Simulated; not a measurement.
# La2O2I2, PBE: a self-consistent calculation at fixed positions

Program: an electronic-structure code (development build), plane waves with its own PAW datasets. The cell matches entry 9009171 of the Crystallography Open Database, at 0.982 times its volume per atom.

## Input

Lengths are in Å, energies in eV and positions fractional. Keys for the starting density, mixing and convergence are left out.

```yaml
crystal:
  lattice:
    - [4.119274, 0.0, 0.0]
    - [0.0, 4.119274, 0.0]
    - [0.0, 0.0, 9.071547]
  atoms:
    - { symbol: La, position: [0.0, 0.5, 0.135], spin: 0.1667 }
    - { symbol: La, position: [0.5, 0.0, 0.865], spin: 0.1667 }
    - { symbol: O, position: [0.0, 0.0, 0.0], spin: 0.1667 }
    - { symbol: O, position: [0.5, 0.5, 0.0], spin: 0.1667 }
    - { symbol: I, position: [0.0, 0.5, 0.66], spin: 0.1667 }
    - { symbol: I, position: [0.5, 0.0, 0.34], spin: 0.1667 }
kpoints:
  mp_grid: { grid: [5, 5, 2], shift: [0.0, 0.0, 0.5] }
magnetization:
  spin_polarized: true
scf:
  occupations: { method: fermi_dirac, width: 0.0991 }
hamiltonian:
  pseudopotentials: { kind: paw }
  xc: pbe
basis:
  ecutwfc: 420
total_charge: -1.0
```

## Result

- Free energy: -28660.8537 eV per cell, -4776.8090 eV per atom (its zero depends on the PAW datasets)
- Energy extrapolated to zero smearing: -28660.7727 eV per cell
- Valence electrons: 69
- k-points at the start of the run: 6
- Spin: collinear
- Total spin moment of the cell: about 0.3 μB

Electrons near each atom are the smooth valence density's integral over a sphere (radii in Å: La 1.40, O 0.95, I 1.40). The spheres may overlap, only waves up to 11 Å⁻¹ are summed, and the values aren't ionic charges. The spin moments are the program's own, from other spheres that don't overlap.

| Atom | Electrons | Spin moment, μB |
|---|---|---|
| La 1 | 8.39 | 0.04 |
| La 2 | 8.39 | 0.04 |
| O 3 | 5.72 | 0.00 |
| O 4 | 5.72 | 0.00 |
| I 5 | 15.20 | 0.01 |
| I 6 | 15.20 | 0.01 |

Long-wave Fourier components of the smooth valence density, as its integral over the cell times exp(-iG·r), in electrons:

| h k l | d, Å | Re | Im |
|---|---|---|---|
| 0 0 1 | 9.072 | 7.40 | 0.00 |
| 0 0 2 | 4.536 | -2.17 | 0.00 |
| 0 1 1 | 3.751 | 0.00 | -11.9 |
| 0 1 -1 | 3.751 | 0.00 | 11.9 |
| 1 0 1 | 3.751 | 0.00 | 11.9 |
| 1 0 -1 | 3.751 | 0.00 | -11.9 |
| 0 1 2 | 3.049 | 0.00 | 26.9 |
| 0 1 -2 | 3.049 | 0.00 | -26.9 |
| 1 0 2 | 3.049 | 0.00 | -26.9 |
| 1 0 -2 | 3.049 | 0.00 | 26.9 |
| 0 0 3 | 3.024 | 22.5 | 0.00 |
| 1 1 0 | 2.913 | -18.5 | 0.00 |
| 1 -1 0 | 2.913 | -18.5 | 0.00 |
| 1 1 1 | 2.773 | 14.1 | 0.00 |

This state isn't known to be the ground state.
